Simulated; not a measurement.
# Cs2TeBr6, PBE: a self-consistent calculation at fixed positions

Program: an electronic-structure code (development build), plane waves with its own PAW datasets. The cell is strained, with displaced atoms. It was generated, and needn't be a real material.

## Input

Lengths are in Å, energies in eV and positions fractional. Keys for the starting density, mixing and convergence are left out.

```yaml
crystal:
  lattice:
    - [0.100474, 5.455724, 5.521785]
    - [5.508181, 0.067413, 5.554846]
    - [5.512637, 5.493242, 0.062956]
  atoms:
    - { symbol: Cs, position: [0.243541, 0.246696, 0.23825] }
    - { symbol: Cs, position: [0.774083, 0.746091, 0.765637] }
    - { symbol: Te, position: [0.985863, 0.991825, 0.009475] }
    - { symbol: Br, position: [0.752617, 0.224018, 0.272437] }
    - { symbol: Br, position: [0.229128, 0.727367, 0.292483] }
    - { symbol: Br, position: [0.262684, 0.804879, 0.730324] }
    - { symbol: Br, position: [0.805074, 0.275666, 0.687262] }
    - { symbol: Br, position: [0.26144, 0.248133, 0.764272] }
    - { symbol: Br, position: [0.757365, 0.784445, 0.223255] }
kpoints:
  mp_grid: { grid: [3, 3, 3], shift: [0.5, 0.5, 0.5] }
magnetization:
  spin_polarized: false
scf:
  occupations: { method: fermi_dirac }
  lower_state_search: "off"
hamiltonian:
  pseudopotentials: { kind: paw }
  xc: pbe
basis:
  ecutwfc: 420
```

## Result

- Free energy: -35029.5316 eV per cell, -3892.1702 eV per atom (its zero depends on the PAW datasets)
- Energy extrapolated to zero smearing: -35029.5315 eV per cell
- Valence electrons: 76
- k-points at the start of the run: 14
- Spin: not polarised

Electrons near each atom are the smooth valence density's integral over a sphere (radii in Å: Cs 1.40, Te 1.40, Br 1.40). The spheres may overlap, only waves up to 11 Å⁻¹ are summed, and the values aren't ionic charges.

| Atom | Electrons |
|---|---|
| Cs 1 | 6.69 |
| Cs 2 | 6.68 |
| Te 3 | 13.92 |
| Br 4 | 6.06 |
| Br 5 | 6.01 |
| Br 6 | 6.09 |
| Br 7 | 6.03 |
| Br 8 | 6.04 |
| Br 9 | 6.17 |

Long-wave Fourier components of the smooth valence density, as the integral over the cell of the density times exp(-iG·r), in electrons:

| h k l | d, Å | Re | Im |
|---|---|---|---|
| 1 1 1 | 6.404 | 13.3 | 0.70 |
| 0 0 1 | 6.307 | 11.0 | -0.84 |
| 0 1 0 | 6.299 | 16.0 | 0.09 |
| 1 0 0 | 6.249 | 17.0 | 0.68 |
| 1 1 0 | 5.506 | 10.2 | 1.36 |
| 0 1 1 | 5.459 | 11.4 | 0.71 |
| 1 0 1 | 5.440 | 11.5 | 0.81 |
| 1 2 1 | 3.911 | 12.5 | 4.40 |
| 1 1 2 | 3.891 | 11.5 | 0.22 |
| 2 1 1 | 3.880 | 11.5 | 2.20 |
| 0 1 -1 | 3.860 | 12.1 | 2.61 |
| 1 0 -1 | 3.843 | 10.2 | 1.20 |
| 1 -1 0 | 3.817 | 11.7 | 0.52 |
| 2 2 1 | 3.341 | 16.9 | 0.91 |

This state isn't known to be the ground state.
